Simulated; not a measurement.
# Na2As4In2Rb4, PBE: a self-consistent calculation at fixed positions

Program: an electronic-structure code (development build), plane waves with its own PAW datasets. The cell is a known structure type with other elements put in, at an estimated volume, with no exact symmetry. It was generated, and needn't be a real material.

## Input

Lengths are in Å, energies in eV and positions fractional. Keys for the starting density, mixing and convergence are left out.

```yaml
crystal:
  lattice:
    - [-0.08265226, -0.01905889, 6.99130782]
    - [6.97741314, 0.00670906, -0.08250608]
    - [3.53760729, 7.91858438, -3.55838524]
  atoms:
    - { symbol: Na, position: [0.257344, 0.96657, 0.018181] }
    - { symbol: Na, position: [0.750968, 0.002311, 0.991261] }
    - { symbol: As, position: [0.599277, 0.629751, 0.191875] }
    - { symbol: As, position: [0.388474, 0.382556, 0.789505] }
    - { symbol: As, position: [0.897328, 0.831006, 0.790974] }
    - { symbol: As, position: [0.085588, 0.18537, 0.196082] }
    - { symbol: In, position: [0.765364, 0.512154, 0.000398] }
    - { symbol: In, position: [0.269506, 0.510344, 0.004894] }
    - { symbol: Rb, position: [0.829204, 0.416138, 0.646154] }
    - { symbol: Rb, position: [0.175154, 0.582954, 0.360549] }
    - { symbol: Rb, position: [0.685409, 0.063222, 0.353818] }
    - { symbol: Rb, position: [0.341644, 0.925796, 0.655708] }
kpoints:
  mp_grid: { grid: [3, 3, 3], shift: [0.5, 0.5, 0.5] }
magnetization:
  spin_polarized: false
scf:
  occupations: { method: fermi_dirac }
hamiltonian:
  pseudopotentials: { kind: paw }
  xc: pbe
basis:
  ecutwfc: 420
```

## Result

- Free energy: -46667.9813 eV per cell, -3888.9984 eV per atom (its zero depends on the PAW datasets)
- Energy extrapolated to zero smearing: -46667.9801 eV per cell
- Valence electrons: 140
- k-points at the start of the run: 14
- Spin: not polarised

Electrons near each atom are the smooth valence density's integral over a sphere (radii in Å: Na 1.40, As 1.40, In 1.40, Rb 1.40). The spheres may overlap, only waves up to 11 Å⁻¹ are summed, and the values aren't ionic charges.

| Atom | Electrons |
|---|---|
| Na 1 | 8.30 |
| Na 2 | 8.30 |
| As 3 | 14.02 |
| As 4 | 13.92 |
| As 5 | 13.96 |
| As 6 | 13.95 |
| In 7 | 11.39 |
| In 8 | 11.39 |
| Rb 9 | 7.47 |
| Rb 10 | 7.47 |
| Rb 11 | 7.47 |
| Rb 12 | 7.47 |

Long-wave Fourier components of the smooth valence density, as its integral over the cell times exp(-iG·r), in electrons:

| h k l | d, Å | Re | Im |
|---|---|---|---|
| 0 0 1 | 7.906 | 38.6 | 0.49 |
| 1 0 -1 | 6.406 | -0.82 | 1.15 |
| 0 1 1 | 6.387 | -12.8 | 3.20 |
| 1 0 0 | 6.380 | 0.45 | 0.90 |
| 0 1 0 | 6.378 | -13.1 | 3.68 |
| 1 -1 -1 | 4.997 | -0.33 | -0.16 |
| 1 1 0 | 4.880 | 1.28 | 0.09 |
| 1 -1 -2 | 4.234 | -27.6 | -0.16 |
| 1 0 -2 | 4.219 | 0.69 | -0.88 |
| 1 -1 0 | 4.214 | 24.6 | 5.59 |
| 0 1 2 | 4.209 | -3.16 | 3.92 |
| 0 1 -1 | 4.202 | -2.14 | 2.65 |
| 1 0 1 | 4.197 | -0.59 | -0.59 |
| 1 1 -1 | 4.157 | 30.1 | -1.85 |

This state isn't known to be the ground state.
